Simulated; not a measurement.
# Mn4O4Li4, PBE +U: a self-consistent calculation at fixed positions

Program: an electronic-structure code (development build), plane waves with its own PAW datasets. The cell is a known structure type with other elements put in, at an estimated volume. It was generated, and needn't be a real material.

## Input

Lengths are in Å, energies in eV and positions fractional. Keys for the starting density, mixing and convergence are left out.

```yaml
crystal:
  lattice:
    - [7.70566319, 0.0, 0.0]
    - [0.0, 3.85283159, 0.0]
    - [0.0, 0.0, 5.5844821]
  atoms:
    - { symbol: Mn, position: [0.0, 0.0, 0.0], spin: 4.5 }
    - { symbol: Mn, position: [0.5, 0.0, 0.0], spin: 4.5 }
    - { symbol: Mn, position: [0.25, 0.5, 0.0], spin: 4.5 }
    - { symbol: Mn, position: [0.75, 0.5, 0.0], spin: -4.5 }
    - { symbol: O, position: [0.0, 0.5, 0.758] }
    - { symbol: O, position: [0.5, 0.5, 0.758] }
    - { symbol: O, position: [0.25, 0.0, 0.242] }
    - { symbol: O, position: [0.75, 0.0, 0.242] }
    - { symbol: Li, position: [0.0, 0.0, 0.5] }
    - { symbol: Li, position: [0.5, 0.0, 0.5] }
    - { symbol: Li, position: [0.25, 0.5, 0.5] }
    - { symbol: Li, position: [0.75, 0.5, 0.5] }
kpoints:
  mp_grid: { grid: [3, 5, 3], shift: [0.0, 0.5, 0.0] }
magnetization:
  spin_polarized: true
scf:
  occupations: { method: methfessel_paxton, width: 0.086 }
hamiltonian:
  pseudopotentials: { kind: paw }
  xc: pbe
  hubbard:
    projectors: all-electron-ortho-atomic
    sites: [{ species: Mn, l: d, u_eff: 1.13 }]
basis:
  ecutwfc: 420
```

## Result

- Free energy: -18680.2525 eV per cell, -1556.6877 eV per atom (its zero depends on the PAW datasets)
- Energy extrapolated to zero smearing: -18680.2532 eV per cell
- Valence electrons: 96
- k-points at the start of the run: 12
- Spin: collinear
- Total spin moment of the cell: about 8.3 μB

Electrons near each atom are the smooth valence density's integral over a sphere (radii in Å: Mn 1.40, O 0.95, Li 1.40). The spheres may overlap, only waves up to 11 Å⁻¹ are summed, and the values aren't ionic charges. The spin moments are the program's own, from other spheres that don't overlap.

| Atom | Electrons | Spin moment, μB |
|---|---|---|
| Mn 1 | 14.04 | 3.86 |
| Mn 2 | 14.04 | 3.86 |
| Mn 3 | 14.05 | 3.89 |
| Mn 4 | 13.97 | -4.09 |
| O 5 | 5.51 | 0.05 |
| O 6 | 5.51 | 0.05 |
| O 7 | 5.51 | 0.15 |
| O 8 | 5.51 | -0.02 |
| Li 9 | 2.59 | 0.00 |
| Li 10 | 2.59 | 0.00 |
| Li 11 | 2.58 | -0.01 |
| Li 12 | 2.60 | -0.01 |

Long-wave Fourier components of the smooth valence density, as its integral over the cell times exp(-iG·r), in electrons:

| h k l | d, Å | Re | Im |
|---|---|---|---|
| 1 0 0 | 7.706 | 0.00 | -0.10 |
| 0 0 1 | 5.585 | 44.2 | 0.01 |
| 1 0 1 | 4.522 | 0.01 | -0.07 |
| 1 0 -1 | 4.522 | -0.01 | -0.07 |
| 0 1 0 | 3.853 | 0.06 | 0.00 |
| 2 0 1 | 3.171 | 0.02 | 18.4 |
| 2 0 -1 | 3.171 | 0.02 | -18.4 |
| 0 1 1 | 3.171 | 0.05 | -18.4 |
| 0 1 -1 | 3.171 | 0.05 | 18.4 |
| 1 1 1 | 2.933 | 0.06 | 0.08 |
| 1 1 -1 | 2.933 | -0.06 | 0.08 |
| 1 -1 1 | 2.933 | 0.06 | 0.08 |
| 1 -1 -1 | 2.933 | -0.06 | 0.08 |
| 0 0 2 | 2.792 | 29.7 | 0.01 |

This state isn't known to be the ground state.
